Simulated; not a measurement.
# Lu2N, PBE: a self-consistent calculation at fixed positions

Program: an electronic-structure code (development build), plane waves with its own PAW datasets. The system is an isolated atom, molecule or cluster in a periodic box.

## Input

Lengths are in Å, energies in eV and positions fractional. Keys for the starting density, mixing and convergence are left out.

```yaml
crystal:
  lattice:
    - [10.199776, 0.0, 0.0]
    - [0.0, 10.881465, 0.0]
    - [0.0, 0.0, 9.147866]
  atoms:
    - { symbol: Lu, position: [0.478846174, 0.498029575, 0.386469437] }
    - { symbol: "N", position: [0.346612572, 0.675101573, 0.420438559] }
    - { symbol: Lu, position: [0.653387428, 0.324898427, 0.613530563] }
kpoints:
  mp_grid: { grid: [1, 1, 1], shift: [0.0, 0.0, 0.0] }
magnetization:
  spin_polarized: false
scf:
  occupations: { method: fermi_dirac }
  lower_state_search: "off"
hamiltonian:
  pseudopotentials: { kind: paw }
  xc: pbe
basis:
  ecutwfc: 420
```

## Result

- Free energy: -29838.8668 eV per cell, -9946.2889 eV per atom (its zero depends on the PAW datasets)
- Energy extrapolated to zero smearing: -29838.6732 eV per cell
- Valence electrons: 55
- k-points at the start of the run: 1
- Spin: not polarised

Electrons near each atom are the smooth valence density's integral over a sphere (radii in Å: Lu 1.40, N 1.02). The spheres may overlap, only waves up to 11 Å⁻¹ are summed, and the values aren't ionic charges.

| Atom | Electrons |
|---|---|
| Lu 1 | 22.75 |
| N 2 | 4.29 |
| Lu 3 | 22.63 |

Long-wave Fourier components of the smooth valence density, as its integral over the cell times exp(-iG·r), in electrons:

| h k l | d, Å | Re | Im |
|---|---|---|---|
| 0 1 0 | 10.882 | -37.0 | -16.8 |
| 1 0 0 | 10.200 | -40.0 | 12.0 |
| 0 0 1 | 9.148 | -40.2 | -2.44 |
| 1 1 0 | 7.442 | 50.4 | 5.73 |
| 1 -1 0 | 7.442 | 9.40 | -13.0 |
| 0 1 1 | 7.002 | 42.2 | 20.7 |
| 0 1 -1 | 7.002 | 11.9 | 2.52 |
| 1 0 1 | 6.810 | 13.3 | -0.70 |
| 1 0 -1 | 6.810 | 45.3 | -15.7 |
| 1 1 1 | 5.773 | -37.2 | -6.35 |
| 1 1 -1 | 5.773 | -36.9 | -1.82 |
| 1 -1 1 | 5.773 | 9.59 | -10.7 |
| 1 -1 -1 | 5.773 | -23.0 | 28.7 |
| 0 2 0 | 5.441 | 6.11 | 14.2 |

This state isn't known to be the ground state.
